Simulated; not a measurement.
# TbP, PBE: a self-consistent calculation at fixed positions

Program: an electronic-structure code (development build), plane waves with its own PAW datasets. The cell is a known structure type with other elements put in, then strained and with its atoms displaced. It was generated, and needn't be a real material.

## Input

Lengths are in Å, energies in eV and positions fractional. Keys for the starting density, mixing and convergence are left out.

```yaml
crystal:
  lattice:
    - [0.003575, 2.82294, 2.837456]
    - [2.830847, 0.000621, 2.840411]
    - [2.828238, 2.823286, 0.003229]
  atoms:
    - { symbol: Tb, position: [0.993552, 0.030155, 0.97553] }
    - { symbol: P, position: [0.50166, 0.57721, 0.510641] }
kpoints:
  mp_grid: { grid: [6, 6, 6], shift: [0.5, 0.5, 0.0] }
magnetization:
  spin_polarized: false
scf:
  occupations: { method: fermi_dirac }
  lower_state_search: "off"
hamiltonian:
  pseudopotentials: { kind: paw }
  xc: pbe
basis:
  ecutwfc: 420
```

## Result

- Free energy: -10697.0031 eV per cell, -5348.5016 eV per atom (its zero depends on the PAW datasets)
- Energy extrapolated to zero smearing: -10696.6078 eV per cell
- Valence electrons: 24
- k-points at the start of the run: 108
- Spin: not polarised

Electrons near each atom are the smooth valence density's integral over a sphere (radii in Å: Tb 1.40, P 1.39). The spheres may overlap, only waves up to 11 Å⁻¹ are summed, and the values aren't ionic charges.

| Atom | Electrons |
|---|---|
| Tb 1 | 16.91 |
| P 2 | 4.62 |

Long-wave Fourier components of the smooth valence density, as its integral over the cell times exp(-iG·r), in electrons:

| h k l | d, Å | Re | Im |
|---|---|---|---|
| 1 1 1 | 3.270 | 10.5 | 1.27 |
| 0 1 0 | 3.269 | 10.2 | -1.28 |
| 0 0 1 | 3.265 | 10.0 | 2.06 |
| 1 0 0 | 3.264 | 10.2 | 0.53 |
| 1 1 0 | 2.837 | 12.4 | -2.43 |
| 0 1 1 | 2.828 | 12.4 | -1.26 |
| 1 0 1 | 2.823 | 12.4 | 1.99 |
| 1 2 1 | 2.005 | 7.71 | -1.68 |
| 2 1 1 | 2.001 | 7.93 | 0.18 |
| 0 1 -1 | 2.001 | 7.50 | -2.71 |
| 1 0 -1 | 2.001 | 7.92 | -0.85 |
| 1 1 2 | 1.998 | 7.80 | 1.03 |
| 1 -1 0 | 1.997 | 7.71 | 1.88 |
| 2 2 1 | 1.711 | 6.06 | -0.90 |

This state isn't known to be the ground state.
